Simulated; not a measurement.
# GdBi2O4I, a composed functional +U: a self-consistent calculation at fixed positions

Program: an electronic-structure code (development build), plane waves with its own PAW datasets. The cell is a slab in vacuum. It was generated, and needn't be a real material.

## Input

Lengths are in Å, energies in eV and positions fractional. Keys for the starting density, mixing and convergence are left out.

```yaml
crystal:
  lattice:
    - [3.90921, 0.0, 0.0]
    - [0.111653, -9.257035, 0.0]
    - [0.0, 0.0, 19.35295707]
  atoms:
    - { symbol: Gd, position: [0.013069, 0.034568, 0.46318885] }
    - { symbol: Bi, position: [0.439015, 0.76172, 0.56079064] }
    - { symbol: Bi, position: [0.537548, 0.2861, 0.53675853] }
    - { symbol: O, position: [0.528763, 0.881542, 0.44982989] }
    - { symbol: O, position: [0.000976, 0.887935, 0.55782344] }
    - { symbol: O, position: [0.534763, 0.143243, 0.43920937] }
    - { symbol: O, position: [0.034591, 0.177728, 0.53905336] }
    - { symbol: I, position: [0.05073, 0.53034, 0.45150935] }
kpoints:
  mp_grid: { grid: [5, 2, 1], shift: [0.5, 0.0, 0.0] }
magnetization:
  spin_polarized: true
scf:
  occupations: { method: gaussian, width: 0.0172 }
hamiltonian:
  pseudopotentials: { kind: paw }
  xc: { exchange: r2scan, correlation: pbe }
  hubbard:
    projectors: all-electron-ortho-atomic
    sites: [{ species: Gd, l: f, u: 6.54, j: 0.55 }]
efield:
  axis: 3
  dipole_correction: true
  amplitude: -0.175
basis:
  ecutwfc: 500
```

## Result

- Free energy: -43965.2722 eV per cell, -5495.6590 eV per atom (its zero depends on the PAW datasets)
- Energy extrapolated to zero smearing: -43965.2722 eV per cell
- Valence electrons: 89
- k-points at the start of the run: 6
- Spin: collinear
- Total spin moment of the cell: about 7.0 μB

Electrons near each atom are the smooth valence density's integral over a sphere (radii in Å: Gd 1.40, Bi 1.40, O 0.95, I 1.40). The spheres may overlap, only waves up to 11 Å⁻¹ are summed, and the values aren't ionic charges. The spin moments are the program's own, from other spheres that don't overlap.

| Atom | Electrons | Spin moment, μB |
|---|---|---|
| Gd 1 | 16.05 | 6.72 |
| Bi 2 | 12.64 | 0.00 |
| Bi 3 | 12.65 | 0.00 |
| O 4 | 5.54 | -0.03 |
| O 5 | 5.69 | -0.01 |
| O 6 | 5.67 | -0.03 |
| O 7 | 5.83 | -0.01 |
| I 8 | 15.04 | 0.00 |

Eigenvalues of the Hubbard occupation matrices (spin up; spin down):

- Gd 1 4f: 1.00 1.00 1.00 1.00 1.00 1.00 1.00; 0.00 0.01 0.01 0.01 0.01 0.01 0.02

Long-wave Fourier components of the smooth valence density, as its integral over the cell times exp(-iG·r), in electrons:

| h k l | d, Å | Re | Im |
|---|---|---|---|
| 0 0 1 | 19.353 | -83.8 | -0.84 |
| 0 0 2 | 9.677 | 69.3 | 1.91 |
| 0 1 0 | 9.257 | 13.6 | -2.28 |
| 0 1 1 | 8.351 | -15.4 | 3.12 |
| 0 1 -1 | 8.351 | -10.6 | 2.62 |
| 0 1 2 | 6.689 | 15.1 | -4.69 |
| 0 1 -2 | 6.689 | 7.21 | -4.15 |
| 0 0 3 | 6.451 | -48.7 | -3.25 |
| 0 1 3 | 5.293 | -12.3 | 6.25 |
| 0 1 -3 | 5.293 | -4.44 | 6.40 |
| 0 0 4 | 4.838 | 26.0 | 4.66 |
| 0 2 0 | 4.628 | 0.90 | -3.08 |
| 0 2 1 | 4.502 | -6.75 | -9.65 |
| 0 2 -1 | 4.502 | 4.34 | 15.7 |

This state isn't known to be the ground state.
